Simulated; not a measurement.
# Si5, r2SCAN: a self-consistent calculation at fixed positions

Program: an electronic-structure code (development build), plane waves with its own PAW datasets. The system is an isolated atom, molecule or cluster in a periodic box.

## Input

Lengths are in Å, energies in eV and positions fractional. Keys for the starting density, mixing and convergence are left out.

```yaml
crystal:
  lattice:
    - [11.557956, 0.0, 0.0]
    - [0.0, 12.468771, 0.0]
    - [0.0, 0.0, 13.122998]
  atoms:
    - { symbol: Si, position: [0.632389017, 0.659242135, 0.481065344] }
    - { symbol: Si, position: [0.507235014, 0.50611236, 0.504523545] }
    - { symbol: Si, position: [0.428976625, 0.529757949, 0.32376989] }
    - { symbol: Si, position: [0.581203163, 0.495364998, 0.67623011] }
    - { symbol: Si, position: [0.367610983, 0.340757865, 0.521315233] }
kpoints:
  mp_grid: { grid: [1, 1, 1], shift: [0.0, 0.0, 0.0] }
magnetization:
  spin_polarized: false
scf:
  occupations: { method: gaussian, width: 0.1048 }
  lower_state_search: "off"
hamiltonian:
  pseudopotentials: { kind: paw }
  xc: r2scan
basis:
  ecutwfc: 500
```

## Result

- Free energy: -3182.6614 eV per cell, -636.5323 eV per atom (its zero depends on the PAW datasets)
- Energy extrapolated to zero smearing: -3182.6302 eV per cell
- Valence electrons: 20
- k-points at the start of the run: 1
- Spin: not polarised

Electrons near each atom are the smooth valence density's integral over a sphere (radii in Å: Si 1.40). The spheres may overlap, only waves up to 11 Å⁻¹ are summed, and the values aren't ionic charges.

| Atom | Electrons |
|---|---|
| Si 1 | 2.71 |
| Si 2 | 3.21 |
| Si 3 | 2.63 |
| Si 4 | 2.71 |
| Si 5 | 2.59 |

Long-wave Fourier components of the smooth valence density, as its integral over the cell times exp(-iG·r), in electrons:

| h k l | d, Å | Re | Im |
|---|---|---|---|
| 0 0 1 | 13.123 | -14.5 | 0.17 |
| 0 1 0 | 12.469 | -15.0 | 0.73 |
| 1 0 0 | 11.558 | -15.0 | 0.40 |
| 0 1 1 | 9.039 | 11.6 | -0.58 |
| 0 1 -1 | 9.039 | 8.96 | -0.21 |
| 1 0 1 | 8.674 | 8.54 | -0.29 |
| 1 0 -1 | 8.674 | 12.8 | -0.22 |
| 1 1 0 | 8.476 | 7.98 | -0.98 |
| 1 -1 0 | 8.476 | 15.5 | 0.23 |
| 1 1 1 | 7.120 | -2.99 | 0.41 |
| 1 1 -1 | 7.120 | -5.59 | 0.70 |
| 1 -1 1 | 7.120 | -8.44 | 0.18 |
| 1 -1 -1 | 7.120 | -14.6 | -0.38 |
| 0 0 2 | 6.561 | 5.37 | -0.26 |

This state isn't known to be the ground state.
